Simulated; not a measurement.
# NGa, PBE: a self-consistent calculation at fixed positions

Program: an electronic-structure code (development build), plane waves with its own PAW datasets. The cell is a known structure type with other elements put in, at an estimated volume. It was generated, and needn't be a real material.

## Input

Lengths are in Å, energies in eV and positions fractional. Keys for the starting density, mixing and convergence are left out.

```yaml
crystal:
  lattice:
    - [0.0, 2.051358, 2.051358]
    - [2.051358, 0.0, 2.051358]
    - [2.051358, 2.051358, 0.0]
  atoms:
    - { symbol: "N", position: [0.5, 0.5, 0.5] }
    - { symbol: Ga, position: [0.0, 0.0, 0.0] }
kpoints:
  mp_grid: { grid: [7, 7, 7], shift: [0.0, 0.0, 0.0] }
magnetization:
  spin_polarized: false
scf:
  occupations: { method: fermi_dirac }
  lower_state_search: "off"
hamiltonian:
  pseudopotentials: { kind: paw }
  xc: pbe
basis:
  ecutwfc: 420
```

## Result

- Free energy: -4166.7605 eV per cell, -2083.3803 eV per atom (its zero depends on the PAW datasets)
- Energy extrapolated to zero smearing: -4166.7605 eV per cell
- Valence electrons: 18
- k-points at the start of the run: 20
- Spin: not polarised

Electrons near each atom are the smooth valence density's integral over a sphere (radii in Å: N 1.02, Ga 1.40). The spheres may overlap, only waves up to 11 Å⁻¹ are summed, and the values aren't ionic charges.

| Atom | Electrons |
|---|---|
| N 1 | 5.17 |
| Ga 2 | 12.98 |

Long-wave Fourier components of the smooth valence density, as its integral over the cell times exp(-iG·r), in electrons:

| h k l | d, Å | Re | Im |
|---|---|---|---|
| 0 0 1 | 2.369 | 5.10 | 0.00 |
| 0 1 0 | 2.369 | 5.10 | 0.00 |
| 1 0 0 | 2.369 | 5.10 | 0.00 |
| 1 1 1 | 2.369 | 5.10 | 0.00 |
| 0 1 1 | 2.051 | 9.33 | 0.00 |
| 1 0 1 | 2.051 | 9.33 | 0.00 |
| 1 1 0 | 2.051 | 9.33 | 0.00 |
| 0 1 -1 | 1.450 | 6.16 | 0.00 |
| 1 0 -1 | 1.450 | 6.16 | 0.00 |
| 1 1 2 | 1.450 | 6.16 | 0.00 |
| 1 2 1 | 1.450 | 6.16 | 0.00 |
| 1 -1 0 | 1.450 | 6.16 | 0.00 |
| 2 1 1 | 1.450 | 6.16 | 0.00 |
| 0 1 2 | 1.237 | 3.85 | 0.00 |

This state isn't known to be the ground state.
